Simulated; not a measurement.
# NLi3, PBE: a self-consistent calculation at fixed positions

Program: an electronic-structure code (development build), plane waves with its own PAW datasets. The cell matches entry 1544904 of the Crystallography Open Database, at 1.012 times its volume per atom.

## Input

Lengths are in Å, energies in eV and positions fractional. Keys for the starting density, mixing and convergence are left out.

```yaml
crystal:
  lattice:
    - [1.833109, 3.175034, 0.0]
    - [-1.833109, 3.175034, 0.0]
    - [0.0, 0.0, 3.881052]
  atoms:
    - { symbol: "N", position: [0.0, 0.0, 0.0] }
    - { symbol: Li, position: [0.0, 0.0, 0.5] }
    - { symbol: Li, position: [0.33333, 0.33334, 0.0] }
    - { symbol: Li, position: [0.66667, 0.66666, 0.0] }
kpoints:
  mp_grid: { grid: [6, 6, 5], shift: [0.0, 0.0, 0.5] }
magnetization:
  spin_polarized: false
scf:
  occupations: { method: cold, width: 0.2499 }
  lower_state_search: "off"
hamiltonian:
  pseudopotentials: { kind: paw }
  xc: pbe
basis:
  ecutwfc: 420
```

## Result

- Free energy: -999.5832 eV per cell, -249.8958 eV per atom (its zero depends on the PAW datasets)
- Energy extrapolated to zero smearing: -999.5832 eV per cell
- Valence electrons: 14
- k-points at the start of the run: 21
- Spin: not polarised

Electrons near each atom are the smooth valence density's integral over a sphere (radii in Å: N 1.02, Li 1.40). The spheres may overlap, only waves up to 11 Å⁻¹ are summed, and the values aren't ionic charges.

| Atom | Electrons |
|---|---|
| N 1 | 4.75 |
| Li 2 | 3.31 |
| Li 3 | 3.27 |
| Li 4 | 3.27 |

Long-wave Fourier components of the smooth valence density, as its integral over the cell times exp(-iG·r), in electrons:

| h k l | d, Å | Re | Im |
|---|---|---|---|
| 0 0 1 | 3.881 | 6.51 | 0.00 |
| 1 0 0 | 3.175 | 3.78 | 0.00 |
| 0 1 0 | 3.175 | 3.78 | 0.00 |
| 1 1 0 | 3.175 | 3.78 | 0.00 |
| 1 0 1 | 2.458 | -0.57 | 0.00 |
| 1 0 -1 | 2.458 | -0.57 | 0.00 |
| 0 1 1 | 2.458 | -0.57 | 0.00 |
| 0 1 -1 | 2.458 | -0.57 | 0.00 |
| 1 1 1 | 2.458 | -0.57 | 0.00 |
| 1 1 -1 | 2.458 | -0.57 | 0.00 |
| 0 0 2 | 1.940 | 6.26 | 0.00 |
| 1 -1 0 | 1.833 | 5.86 | 0.00 |
| 2 1 0 | 1.833 | 5.86 | 0.00 |
| 1 2 0 | 1.833 | 5.86 | 0.00 |

This state isn't known to be the ground state.
